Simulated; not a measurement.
# Sc2Cd6, a composed functional: a self-consistent calculation at fixed positions

Program: an electronic-structure code (development build), plane waves with its own PAW datasets. The cell is strained, with displaced atoms. It was generated, and needn't be a real material.

## Input

Lengths are in Å, energies in eV and positions fractional. Keys for the starting density, mixing and convergence are left out.

```yaml
crystal:
  lattice:
    - [3.253064, 5.595572, -0.028291]
    - [-3.262457, 5.600996, -0.06212]
    - [0.025935, -0.040019, 4.937452]
  atoms:
    - { symbol: Sc, position: [0.326412, 0.322929, 0.295221] }
    - { symbol: Sc, position: [0.659588, 0.700118, 0.755629] }
    - { symbol: Cd, position: [0.821511, 0.798941, 0.245946] }
    - { symbol: Cd, position: [0.184526, 0.680411, 0.779029] }
    - { symbol: Cd, position: [0.334713, 0.84746, 0.271035] }
    - { symbol: Cd, position: [0.166621, 0.205892, 0.767741] }
    - { symbol: Cd, position: [0.776966, 0.384996, 0.297314] }
    - { symbol: Cd, position: [0.654154, 0.208149, 0.795738] }
kpoints:
  mp_grid: { grid: [2, 2, 3], shift: [0, 0, 0] }
magnetization:
  spin_polarized: false
scf:
  occupations: { method: fermi_dirac }
hamiltonian:
  pseudopotentials: { kind: paw }
  xc:
    exchange: hjs_pbesol
    correlation: pbesol
    exx: { coeff: 0.338, omega: 0.165 }
basis:
  ecutwfc: 420
```

## Result

The hybrid ran on the mesh above. Its free energy and density were then corrected to a 3×3×4 mesh, by adding the change that a PBEsol run showed between the two meshes.

- Free energy: -53533.2695 eV per cell, -6691.6587 eV per atom (its zero depends on the PAW datasets)
- Valence electrons: 142
- k-points at the start of the run: 8
- Spin: not polarised

Electrons near each atom are the smooth valence density's integral over a sphere (radii in Å: Sc 1.40, Cd 1.40). The spheres may overlap, only waves up to 11 Å⁻¹ are summed, and the values aren't ionic charges.

| Atom | Electrons |
|---|---|
| Sc 1 | 9.31 |
| Sc 2 | 9.36 |
| Cd 3 | 18.82 |
| Cd 4 | 18.76 |
| Cd 5 | 18.80 |
| Cd 6 | 18.79 |
| Cd 7 | 18.83 |
| Cd 8 | 18.77 |

Long-wave Fourier components of the smooth valence density, as its integral over the cell times exp(-iG·r), in electrons:

| h k l | d, Å | Re | Im |
|---|---|---|---|
| 0 1 0 | 5.635 | -2.59 | 2.05 |
| 1 0 0 | 5.627 | -1.46 | 0.78 |
| 1 1 0 | 5.598 | 3.50 | -4.65 |
| 0 0 1 | 4.937 | 0.88 | 0.17 |
| 0 1 -1 | 3.745 | -15.6 | 0.41 |
| 1 1 -1 | 3.733 | 17.1 | 2.71 |
| 1 0 1 | 3.713 | 18.3 | 2.45 |
| 1 0 -1 | 3.709 | -16.8 | -3.93 |
| 0 1 1 | 3.682 | 22.7 | 0.50 |
| 1 1 1 | 3.673 | -14.9 | 13.7 |
| 1 -1 0 | 3.258 | -12.0 | -11.4 |
| 1 2 0 | 3.240 | -12.7 | -2.01 |
| 2 1 0 | 3.236 | -15.5 | 2.55 |
| 0 2 0 | 2.817 | -51.8 | 10.4 |

This state isn't known to be the ground state.
